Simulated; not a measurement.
# La2Mn2O6, a composed functional +U: a self-consistent calculation at fixed positions

Program: an electronic-structure code (development build), plane waves with its own PAW datasets. The cell is a known structure type with other elements put in, at an estimated volume. It was generated, and needn't be a real material.

## Input

Lengths are in Å, energies in eV and positions fractional. Keys for the starting density, mixing and convergence are left out.

```yaml
crystal:
  lattice:
    - [3.729178, 0.0, 0.0]
    - [1.864584, 3.229566, 0.0]
    - [0.0, 0.0, 11.663344]
  atoms:
    - { symbol: La, position: [0.0, 0.0, 0.0], spin: 0.0 }
    - { symbol: La, position: [0.0, 0.0, 0.5], spin: 0.0 }
    - { symbol: Mn, position: [0.66666, 0.66667, 0.25], spin: 4.5 }
    - { symbol: Mn, position: [0.33333, 0.33333, 0.75], spin: 4.5 }
    - { symbol: O, position: [0.0, 0.0, 0.25], spin: 0.0 }
    - { symbol: O, position: [0.0, 0.0, 0.75], spin: 0.0 }
    - { symbol: O, position: [0.66666, 0.66667, 0.08707], spin: 0.0 }
    - { symbol: O, position: [0.33333, 0.33333, 0.58707], spin: 0.0 }
    - { symbol: O, position: [0.66666, 0.66667, 0.41293], spin: 0.0 }
    - { symbol: O, position: [0.33333, 0.33334, 0.91293], spin: 0.0 }
kpoints:
  mp_grid: { grid: [6, 6, 2], shift: [0.0, 0.0, 0.0] }
magnetization:
  spin_polarized: true
scf:
  occupations: { method: fermi_dirac }
hamiltonian:
  pseudopotentials: { kind: paw }
  xc: { exchange: r2scan, correlation: pbe }
  hubbard:
    projectors: all-electron-ortho-atomic
    sites: [{ species: Mn, l: d, u_eff: 4.2 }]
basis:
  ecutwfc: 500
```

## Result

- Free energy: -23757.1027 eV per cell, -2375.7103 eV per atom (its zero depends on the PAW datasets)
- Energy extrapolated to zero smearing: -23757.0959 eV per cell
- Valence electrons: 88
- k-points at the start of the run: 14
- Spin: collinear
- Total spin moment of the cell: about 8.0 μB

Electrons near each atom are the smooth valence density's integral over a sphere (radii in Å: La 1.40, Mn 1.40, O 0.95). The spheres may overlap, only waves up to 11 Å⁻¹ are summed, and the values aren't ionic charges. The spin moments are the program's own, from other spheres that don't overlap.

| Atom | Electrons | Spin moment, μB |
|---|---|---|
| La 1 | 8.33 | 0.01 |
| La 2 | 8.33 | 0.01 |
| Mn 3 | 14.52 | 3.55 |
| Mn 4 | 14.52 | 3.55 |
| O 5 | 5.64 | -0.14 |
| O 6 | 5.64 | -0.14 |
| O 7 | 5.81 | -0.05 |
| O 8 | 5.81 | -0.05 |
| O 9 | 5.81 | -0.05 |
| O 10 | 5.81 | -0.05 |

Long-wave Fourier components of the smooth valence density, as the integral over the cell of the density times exp(-iG·r), in electrons:

| h k l | d, Å | Re | Im |
|---|---|---|---|
| 0 0 2 | 5.832 | -11.1 | 0.00 |
| 0 1 0 | 3.230 | -1.46 | 0.00 |
| 1 1 0 | 3.230 | -1.46 | 0.00 |
| 1 0 0 | 3.230 | -1.46 | 0.00 |
| 0 1 1 | 3.112 | 26.6 | 0.00 |
| 0 1 -1 | 3.112 | -26.6 | 0.00 |
| 1 0 1 | 3.112 | 26.6 | 0.00 |
| 1 0 -1 | 3.112 | -26.6 | 0.00 |
| 1 1 1 | 3.112 | -26.6 | 0.00 |
| 1 1 -1 | 3.112 | 26.6 | 0.00 |
| 0 0 4 | 2.916 | 26.2 | 0.00 |
| 0 1 2 | 2.825 | 4.35 | 0.00 |
| 0 1 -2 | 2.825 | 4.35 | 0.00 |
| 1 0 2 | 2.825 | 4.35 | 0.00 |

This state isn't known to be the ground state.
